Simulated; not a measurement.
# Ti2Ge2Nd2, r2SCAN: a self-consistent calculation at fixed positions

Program: an electronic-structure code (development build), plane waves with its own PAW datasets. The cell is a slab in vacuum. It was generated, and needn't be a real material.

## Input

Lengths are in Å, energies in eV and positions fractional. Keys for the starting density, mixing and convergence are left out.

```yaml
crystal:
  lattice:
    - [4.122288, 0.0, 0.0]
    - [-0.097833, 8.883663, 0.0]
    - [0.0, 0.0, 15.114004]
  atoms:
    - { symbol: Ti, position: [0.274588, 0.13036, 0.136537], spin: 1.0 }
    - { symbol: Ti, position: [0.732543, 0.018317, 0.01828], spin: 1.0 }
    - { symbol: Ge, position: [0.752461, 0.299151, 0.083479] }
    - { symbol: Ge, position: [0.262835, 0.837338, 0.074066] }
    - { symbol: Nd, position: [0.772749, 0.849497, 0.2192], spin: 3.0 }
    - { symbol: Nd, position: [0.261565, 0.500323, 0.175982], spin: 3.0 }
kpoints:
  mp_grid: { grid: [5, 2, 1], shift: [0.0, 0.0, 0.0] }
magnetization:
  spin_polarized: true
scf:
  occupations: { method: fermi_dirac, width: 0.034 }
hamiltonian:
  pseudopotentials: { kind: paw }
  xc: r2scan
basis:
  ecutwfc: 500
```

## Result

- Free energy: -28303.1962 eV per cell, -4717.1994 eV per atom (its zero depends on the PAW datasets)
- Energy extrapolated to zero smearing: -28303.1888 eV per cell
- Valence electrons: 80
- k-points at the start of the run: 6
- Spin: collinear
- Total spin moment of the cell: about 12.0 μB

Electrons near each atom are the smooth valence density's integral over a sphere (radii in Å: Ti 1.40, Ge 1.40, Nd 1.40). The spheres may overlap, only waves up to 11 Å⁻¹ are summed, and the values aren't ionic charges. The spin moments are the program's own, from other spheres that don't overlap.

| Atom | Electrons | Spin moment, μB |
|---|---|---|
| Ti 1 | 10.71 | 1.14 |
| Ti 2 | 10.67 | 1.26 |
| Ge 3 | 12.99 | -0.11 |
| Ge 4 | 12.99 | -0.14 |
| Nd 5 | 11.58 | 3.69 |
| Nd 6 | 11.54 | 3.69 |

Long-wave Fourier components of the smooth valence density, as the integral over the cell of the density times exp(-iG·r), in electrons:

| h k l | d, Å | Re | Im |
|---|---|---|---|
| 0 0 1 | 15.114 | 52.3 | -48.5 |
| 0 1 0 | 8.884 | 16.3 | -0.60 |
| 0 1 1 | 7.659 | 16.4 | -9.55 |
| 0 1 -1 | 7.659 | 11.9 | -1.11 |
| 0 0 2 | 7.557 | 5.06 | -49.7 |
| 0 1 2 | 5.756 | 5.39 | -13.0 |
| 0 1 -2 | 5.756 | 17.4 | -2.82 |
| 0 0 3 | 5.038 | -12.9 | -22.5 |
| 0 2 0 | 4.442 | -0.27 | 14.7 |
| 0 1 3 | 4.382 | -1.24 | -4.10 |
| 0 1 -3 | 4.382 | 22.4 | 8.34 |
| 0 2 1 | 4.262 | 8.27 | 9.93 |
| 0 2 -1 | 4.262 | -10.3 | 7.68 |
| 1 0 0 | 4.122 | -2.51 | -0.03 |

This state isn't known to be the ground state. An open f shell has many self-consistent states, and a run often ends in a higher one.
